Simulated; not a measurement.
# K2U2Cu2S6, revPBE: a self-consistent calculation at fixed positions

Program: an electronic-structure code (development build), plane waves with its own PAW datasets. The cell matches entry 4305439 of the Crystallography Open Database, at 1.040 times its volume per atom.

## Input

Lengths are in Å, energies in eV and positions fractional. Keys for the starting density, mixing and convergence are left out.

```yaml
crystal:
  lattice:
    - [4.022856, 0.0, 0.0]
    - [2.011428, -7.037541, 0.0]
    - [0.0, 0.0, -10.424415]
  atoms:
    - { symbol: K, position: [0.74254, 0.51492, 0.75] }
    - { symbol: K, position: [0.25746, 0.48508, 0.25] }
    - { symbol: U, position: [0.0, 0.0, 0.0] }
    - { symbol: U, position: [0.0, 0.0, 0.5] }
    - { symbol: Cu, position: [0.46512, 0.06976, 0.75] }
    - { symbol: Cu, position: [0.53488, 0.93024, 0.25] }
    - { symbol: S, position: [0.0628, 0.8744, 0.75] }
    - { symbol: S, position: [0.9372, 0.1256, 0.25] }
    - { symbol: S, position: [0.3746, 0.2508, 0.93955] }
    - { symbol: S, position: [0.6254, 0.7492, 0.43955] }
    - { symbol: S, position: [0.6254, 0.7492, 0.06045] }
    - { symbol: S, position: [0.3746, 0.2508, 0.56045] }
kpoints:
  mp_grid: { grid: [5, 3, 2], shift: [0.5, 0.5, 0.5] }
magnetization:
  spin_polarized: false
scf:
  occupations: { method: cold, width: 0.2286 }
  lower_state_search: "off"
hamiltonian:
  pseudopotentials: { kind: paw }
  xc: revpbe
basis:
  ecutwfc: 420
```

## Result

- Free energy: -49988.6540 eV per cell, -4165.7212 eV per atom (its zero depends on the PAW datasets)
- Energy extrapolated to zero smearing: -49988.5186 eV per cell
- Valence electrons: 120
- k-points at the start of the run: 8
- Spin: not polarised

Electrons near each atom are the smooth valence density's integral over a sphere (radii in Å: K 1.40, U 1.40, Cu 1.40, S 1.32). The spheres may overlap, only waves up to 11 Å⁻¹ are summed, and the values aren't ionic charges.

| Atom | Electrons |
|---|---|
| K 1 | 7.83 |
| K 2 | 7.83 |
| U 3 | 10.87 |
| U 4 | 10.87 |
| Cu 5 | 18.61 |
| Cu 6 | 18.61 |
| S 7 | 5.44 |
| S 8 | 5.44 |
| S 9 | 5.39 |
| S 10 | 5.39 |
| S 11 | 5.39 |
| S 12 | 5.39 |

Long-wave Fourier components of the smooth valence density, as the integral over the cell of the density times exp(-iG·r), in electrons:

| h k l | d, Å | Re | Im |
|---|---|---|---|
| 0 1 0 | 7.037 | 47.2 | 0.00 |
| 0 1 1 | 5.833 | 13.8 | 0.00 |
| 0 1 -1 | 5.833 | -13.8 | 0.00 |
| 0 0 2 | 5.212 | -24.5 | 0.00 |
| 0 1 2 | 4.189 | -5.99 | 0.00 |
| 0 1 -2 | 4.189 | -5.99 | 0.00 |
| 1 0 0 | 3.868 | -20.2 | 0.00 |
| 1 1 0 | 3.868 | -20.2 | 0.00 |
| 1 0 1 | 3.626 | 1.46 | 0.00 |
| 1 0 -1 | 3.626 | -1.46 | 0.00 |
| 1 1 1 | 3.626 | -1.46 | 0.00 |
| 1 1 -1 | 3.626 | 1.46 | 0.00 |
| 0 2 0 | 3.519 | 31.4 | 0.00 |
| 0 2 1 | 3.334 | 19.1 | 0.00 |

This state isn't known to be the ground state.
